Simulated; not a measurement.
# N6Ge2Co2, a composed functional: a self-consistent calculation at fixed positions

Program: an electronic-structure code (development build), plane waves with its own PAW datasets. The cell is a known structure type with other elements put in, at an estimated volume. It was generated, and needn't be a real material.

## Input

Lengths are in Å, energies in eV and positions fractional. Keys for the starting density, mixing and convergence are left out.

```yaml
crystal:
  lattice:
    - [4.76864882, 0.0, 0.0]
    - [0.0, 8.44448224, 0.0]
    - [0.0, 0.0, 2.91086245]
  atoms:
    - { symbol: "N", position: [0.807, 0.153, 0.5] }
    - { symbol: "N", position: [0.193, 0.653, 0.5] }
    - { symbol: "N", position: [0.302, 0.0, 0.0] }
    - { symbol: "N", position: [0.698, 0.5, 0.0] }
    - { symbol: Ge, position: [0.08, 0.0, 0.5] }
    - { symbol: Ge, position: [0.92, 0.5, 0.5] }
    - { symbol: Co, position: [0.5, 0.25, 0.0] }
    - { symbol: Co, position: [0.5, 0.75, 0.0] }
    - { symbol: "N", position: [0.807, 0.847, 0.5] }
    - { symbol: "N", position: [0.193, 0.347, 0.5] }
kpoints:
  mp_grid: { grid: [4, 2, 6], shift: [0.5, 0.5, 0.5] }
magnetization:
  spin_polarized: false
scf:
  occupations: { method: fermi_dirac, width: 0.0197 }
  lower_state_search: "off"
hamiltonian:
  pseudopotentials: { kind: paw }
  xc: { exchange: { rpw86: 0.26, b88: 0.74 }, correlation: lda }
basis:
  ecutwfc: 420
```

## Result

- Free energy: -21372.1692 eV per cell, -2137.2169 eV per atom (its zero depends on the PAW datasets)
- Energy extrapolated to zero smearing: -21372.1676 eV per cell
- Valence electrons: 92
- k-points at the start of the run: 6
- Spin: not polarised

Electrons near each atom are the smooth valence density's integral over a sphere (radii in Å: N 1.02, Ge 1.40, Co 1.39). The spheres may overlap, only waves up to 11 Å⁻¹ are summed, and the values aren't ionic charges.

| Atom | Electrons |
|---|---|
| N 1 | 4.66 |
| N 2 | 4.66 |
| N 3 | 5.03 |
| N 4 | 5.03 |
| Ge 5 | 14.53 |
| Ge 6 | 14.53 |
| Co 7 | 16.27 |
| Co 8 | 16.27 |
| N 9 | 4.66 |
| N 10 | 4.66 |

Long-wave Fourier components of the smooth valence density, as its integral over the cell times exp(-iG·r), in electrons:

| h k l | d, Å | Re | Im |
|---|---|---|---|
| 1 0 0 | 4.769 | -5.98 | 0.00 |
| 0 2 0 | 4.222 | -3.62 | 0.00 |
| 1 1 0 | 4.152 | 0.00 | -9.69 |
| 1 -1 0 | 4.152 | 0.00 | -9.69 |
| 1 2 0 | 3.161 | 38.8 | 0.00 |
| 1 -2 0 | 3.161 | 38.8 | 0.00 |
| 0 0 1 | 2.911 | -0.42 | 0.00 |
| 1 0 1 | 2.485 | -43.3 | 0.00 |
| 1 0 -1 | 2.485 | -43.3 | 0.00 |
| 1 3 0 | 2.424 | 0.00 | -23.4 |
| 1 -3 0 | 2.424 | 0.00 | -23.4 |
| 0 2 1 | 2.397 | -29.5 | 0.00 |
| 0 2 -1 | 2.397 | -29.5 | 0.00 |
| 2 0 0 | 2.384 | 18.5 | 0.00 |

This state isn't known to be the ground state.
